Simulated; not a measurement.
# Re2Tl4, r2SCAN: a self-consistent calculation at fixed positions

Program: an electronic-structure code (development build), plane waves with its own PAW datasets. The cell is a crystal's, with a point defect. It was generated, and needn't be a real material.

## Input

Lengths are in Å, energies in eV and positions fractional. Keys for the starting density, mixing and convergence are left out.

```yaml
crystal:
  lattice:
    - [-2.290401, 3.891678, 4.177782]
    - [4.625879, 0.058438, -0.029874]
    - [2.384574, 3.936247, -4.164182]
  atoms:
    - { symbol: Re, position: [0.206851, 0.157268, 0.890738] }
    - { symbol: Tl, position: [0.613537, 0.171136, 0.285615] }
    - { symbol: Tl, position: [0.783026, 0.831038, 0.104282] }
    - { symbol: Tl, position: [0.394283, 0.839853, 0.718346] }
    - { symbol: Tl, position: [0.801132, 0.557337, 0.706285] }
    - { symbol: Re, position: [0.205702, 0.459554, 0.297589] }
kpoints:
  mp_grid: { grid: [3, 5, 3], shift: [0.5, 0.0, 0.0] }
magnetization:
  spin_polarized: false
scf:
  occupations: { method: fermi_dirac }
  lower_state_search: "off"
hamiltonian:
  pseudopotentials: { kind: paw }
  xc: r2scan
basis:
  ecutwfc: 500
```

## Result

- Free energy: -67585.7861 eV per cell, -11264.2977 eV per atom (its zero depends on the PAW datasets)
- Energy extrapolated to zero smearing: -67585.6529 eV per cell
- Valence electrons: 82
- k-points at the start of the run: 23
- Spin: not polarised

Electrons near each atom are the smooth valence density's integral over a sphere (radii in Å: Re 1.40, Tl 1.40). The spheres may overlap, only waves up to 11 Å⁻¹ are summed, and the values aren't ionic charges.

| Atom | Electrons |
|---|---|
| Re 1 | 13.27 |
| Tl 2 | 11.42 |
| Tl 3 | 11.45 |
| Tl 4 | 11.44 |
| Tl 5 | 11.26 |
| Re 6 | 13.01 |

Long-wave Fourier components of the smooth valence density, as its integral over the cell times exp(-iG·r), in electrons:

| h k l | d, Å | Re | Im |
|---|---|---|---|
| 1 0 0 | 5.708 | -4.08 | -3.23 |
| 0 0 1 | 5.687 | 7.09 | -0.18 |
| 1 0 -1 | 4.156 | -0.13 | -0.85 |
| 1 -1 -1 | 4.063 | 1.75 | -2.71 |
| 0 1 1 | 4.025 | 1.10 | 2.83 |
| 0 1 0 | 4.020 | 0.64 | -0.89 |
| 1 -1 0 | 3.939 | 1.91 | 0.86 |
| 1 0 1 | 3.913 | 9.75 | -0.22 |
| 1 -1 -2 | 2.904 | 16.2 | -1.31 |
| 1 1 0 | 2.878 | -16.1 | -0.13 |
| 2 -1 -1 | 2.877 | -15.9 | -0.23 |
| 2 0 0 | 2.854 | -21.8 | -1.56 |
| 0 1 2 | 2.847 | 25.7 | 0.01 |
| 0 0 2 | 2.844 | -20.6 | 2.31 |

This state isn't known to be the ground state.
